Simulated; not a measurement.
# YHg2, PBE: a self-consistent calculation at fixed positions

Program: an electronic-structure code (development build), plane waves with its own PAW datasets. The cell is strained, with displaced atoms. It was generated, and needn't be a real material.

## Input

Lengths are in Å, energies in eV and positions fractional. Keys for the starting density, mixing and convergence are left out.

```yaml
crystal:
  lattice:
    - [4.681452, 0.016727, -0.116285]
    - [-2.32624, 4.265545, -0.064066]
    - [-0.086184, -0.104586, 3.586553]
  atoms:
    - { symbol: "Y", position: [0.018122, 0.010809, 0.983802] }
    - { symbol: Hg, position: [0.34922, 0.66925, 0.515367] }
    - { symbol: Hg, position: [0.689994, 0.349659, 0.535917] }
kpoints:
  mp_grid: { grid: [5, 4, 5], shift: [0.0, 0.0, 0.5] }
magnetization:
  spin_polarized: false
scf:
  occupations: { method: fermi_dirac }
  lower_state_search: "off"
hamiltonian:
  pseudopotentials: { kind: paw }
  xc: pbe
basis:
  ecutwfc: 420
```

## Result

- Free energy: -31476.6906 eV per cell, -10492.2302 eV per atom (its zero depends on the PAW datasets)
- Energy extrapolated to zero smearing: -31476.6561 eV per cell
- Valence electrons: 51
- k-points at the start of the run: 51
- Spin: not polarised

Electrons near each atom are the smooth valence density's integral over a sphere (radii in Å: Y 1.40, Hg 1.40). The spheres may overlap, only waves up to 11 Å⁻¹ are summed, and the values aren't ionic charges.

| Atom | Electrons |
|---|---|
| Y 1 | 8.79 |
| Hg 2 | 18.74 |
| Hg 3 | 18.74 |

Long-wave Fourier components of the smooth valence density, as its integral over the cell times exp(-iG·r), in electrons:

| h k l | d, Å | Re | Im |
|---|---|---|---|
| 0 1 0 | 4.269 | -9.57 | 0.51 |
| 1 0 0 | 4.110 | -7.66 | 1.02 |
| 1 -1 0 | 4.094 | -7.80 | 0.62 |
| 0 0 1 | 3.579 | -21.8 | 5.21 |
| 0 1 -1 | 2.824 | 16.1 | 0.34 |
| 1 0 -1 | 2.798 | 17.2 | -0.55 |
| 1 -1 -1 | 2.715 | 14.2 | 0.26 |
| 1 -1 1 | 2.675 | 16.2 | -2.44 |
| 0 1 1 | 2.668 | 17.3 | -2.73 |
| 1 0 1 | 2.610 | 13.2 | -2.63 |
| 1 1 0 | 2.436 | 23.7 | -4.39 |
| 1 -2 0 | 2.426 | 24.0 | 0.00 |
| 2 -1 0 | 2.339 | 22.5 | -4.17 |
| 0 2 0 | 2.134 | -3.93 | 0.41 |

This state isn't known to be the ground state.
